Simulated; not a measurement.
# Au5Eu, PBE: a self-consistent calculation at fixed positions

Program: an electronic-structure code (development build), plane waves with its own PAW datasets. The cell is a slab in vacuum. It was generated, and needn't be a real material.

## Input

Lengths are in Å, energies in eV and positions fractional. Keys for the starting density, mixing and convergence are left out.

```yaml
crystal:
  lattice:
    - [4.493065, 0.0, 0.0]
    - [0.049768, -5.465661, 0.0]
    - [0.0, 0.0, 14.822691]
  atoms:
    - { symbol: Au, position: [0.996189, 0.411457, 0.155721] }
    - { symbol: Au, position: [0.008253, 0.911759, 0.273559] }
    - { symbol: Eu, position: [0.018892, 0.911747, 0.049822] }
    - { symbol: Au, position: [0.49651, 0.694562, 0.217244] }
    - { symbol: Au, position: [0.503723, 0.180916, 0.214657] }
    - { symbol: Au, position: [0.51299, 0.421159, 0.056674] }
kpoints:
  mp_grid: { grid: [4, 4, 1], shift: [0.5, 0.0, 0.0] }
magnetization:
  spin_polarized: false
scf:
  occupations: { method: fermi_dirac }
  lower_state_search: "off"
hamiltonian:
  pseudopotentials: { kind: paw }
  xc: pbe
basis:
  ecutwfc: 420
```

## Result

- Free energy: -74505.9816 eV per cell, -12417.6636 eV per atom (its zero depends on the PAW datasets)
- Energy extrapolated to zero smearing: -74505.4907 eV per cell
- Valence electrons: 112
- k-points at the start of the run: 8
- Spin: not polarised

Electrons near each atom are the smooth valence density's integral over a sphere (radii in Å: Au 1.40, Eu 1.40). The spheres may overlap, only waves up to 11 Å⁻¹ are summed, and the values aren't ionic charges.

| Atom | Electrons |
|---|---|
| Au 1 | 17.94 |
| Au 2 | 17.79 |
| Eu 3 | 14.63 |
| Au 4 | 17.91 |
| Au 5 | 17.92 |
| Au 6 | 17.87 |

Long-wave Fourier components of the smooth valence density, as the integral over the cell of the density times exp(-iG·r), in electrons:

| h k l | d, Å | Re | Im |
|---|---|---|---|
| 0 0 1 | 14.823 | 48.5 | -81.7 |
| 0 0 2 | 7.411 | -29.6 | -45.8 |
| 0 1 0 | 5.466 | -1.54 | -0.11 |
| 0 1 1 | 5.128 | -10.2 | -8.61 |
| 0 1 -1 | 5.128 | -13.1 | -4.44 |
| 0 0 3 | 4.941 | -12.1 | 11.6 |
| 1 0 0 | 4.493 | -2.70 | -0.66 |
| 0 1 2 | 4.399 | -20.5 | 11.7 |
| 0 1 -2 | 4.399 | 0.56 | -22.4 |
| 1 0 1 | 4.300 | -3.00 | 3.39 |
| 1 0 -1 | 4.300 | -2.02 | -3.23 |
| 1 0 2 | 3.842 | 5.89 | 5.27 |
| 1 0 -2 | 3.842 | 4.96 | -4.62 |
| 0 0 4 | 3.706 | 25.0 | -1.84 |

This state isn't known to be the ground state. Spin polarisation was switched off, and a magnetic state may lie much lower.
